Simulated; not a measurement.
# La4Co8, PBE: a self-consistent calculation at fixed positions

Program: an electronic-structure code (development build), plane waves with its own PAW datasets. The cell is strained, with displaced atoms. It was generated, and needn't be a real material.

## Input

Lengths are in Å, energies in eV and positions fractional. Keys for the starting density, mixing and convergence are left out.

```yaml
crystal:
  lattice:
    - [-3.765385, -0.012996, 3.708269]
    - [3.802777, -0.01476, 3.745662]
    - [-0.001764, 7.443843, -0.027756]
  atoms:
    - { symbol: La, position: [0.004275, 0.005306, 0.997913] }
    - { symbol: La, position: [0.504532, 0.507133, 0.502966] }
    - { symbol: La, position: [0.002913, 0.50104, 0.248572] }
    - { symbol: La, position: [0.508731, 0.002824, 0.746452] }
    - { symbol: Co, position: [0.000863, 0.245671, 0.617375] }
    - { symbol: Co, position: [0.493435, 0.750354, 0.121105] }
    - { symbol: Co, position: [0.248582, 0.500189, 0.871903] }
    - { symbol: Co, position: [0.74102, 0.987518, 0.37115] }
    - { symbol: Co, position: [0.242892, 0.998374, 0.374138] }
    - { symbol: Co, position: [0.757951, 0.51208, 0.86268] }
    - { symbol: Co, position: [0.992016, 0.726643, 0.618406] }
    - { symbol: Co, position: [0.501188, 0.241442, 0.120235] }
kpoints:
  mp_grid: { grid: [4, 4, 3], shift: [0.5, 0.0, 0.0] }
magnetization:
  spin_polarized: false
scf:
  occupations: { method: fermi_dirac }
  lower_state_search: "off"
hamiltonian:
  pseudopotentials: { kind: paw }
  xc: pbe
basis:
  ecutwfc: 420
```

## Result

- Free energy: -66009.5155 eV per cell, -5500.7930 eV per atom (its zero depends on the PAW datasets)
- Energy extrapolated to zero smearing: -66009.2053 eV per cell
- Valence electrons: 180
- k-points at the start of the run: 24
- Spin: not polarised

Electrons near each atom are the smooth valence density's integral over a sphere (radii in Å: La 1.40, Co 1.39). The spheres may overlap, only waves up to 11 Å⁻¹ are summed, and the values aren't ionic charges.

| Atom | Electrons |
|---|---|
| La 1 | 8.50 |
| La 2 | 8.50 |
| La 3 | 8.49 |
| La 4 | 8.50 |
| Co 5 | 16.57 |
| Co 6 | 16.55 |
| Co 7 | 16.57 |
| Co 8 | 16.58 |
| Co 9 | 16.55 |
| Co 10 | 16.58 |
| Co 11 | 16.62 |
| Co 12 | 16.52 |

Long-wave Fourier components of the smooth valence density, as its integral over the cell times exp(-iG·r), in electrons:

| h k l | d, Å | Re | Im |
|---|---|---|---|
| 0 0 1 | 7.444 | -1.31 | 0.61 |
| 0 1 0 | 5.337 | -0.98 | 2.42 |
| 1 0 0 | 5.284 | 0.72 | 0.44 |
| 0 1 -1 | 4.349 | -25.5 | 30.7 |
| 0 1 1 | 4.326 | -24.8 | -31.8 |
| 1 0 -1 | 4.319 | -27.2 | -29.1 |
| 1 0 1 | 4.299 | -30.5 | 25.8 |
| 1 -1 0 | 3.784 | -1.34 | 0.49 |
| 1 1 0 | 3.727 | -5.50 | -0.47 |
| 0 0 2 | 3.722 | 0.50 | -0.45 |
| 1 -1 1 | 3.374 | -0.07 | 0.73 |
| 1 -1 -1 | 3.373 | -1.38 | 0.39 |
| 1 1 -1 | 3.342 | 0.88 | 3.16 |
| 1 1 1 | 3.322 | 1.64 | -0.67 |

This state isn't known to be the ground state.
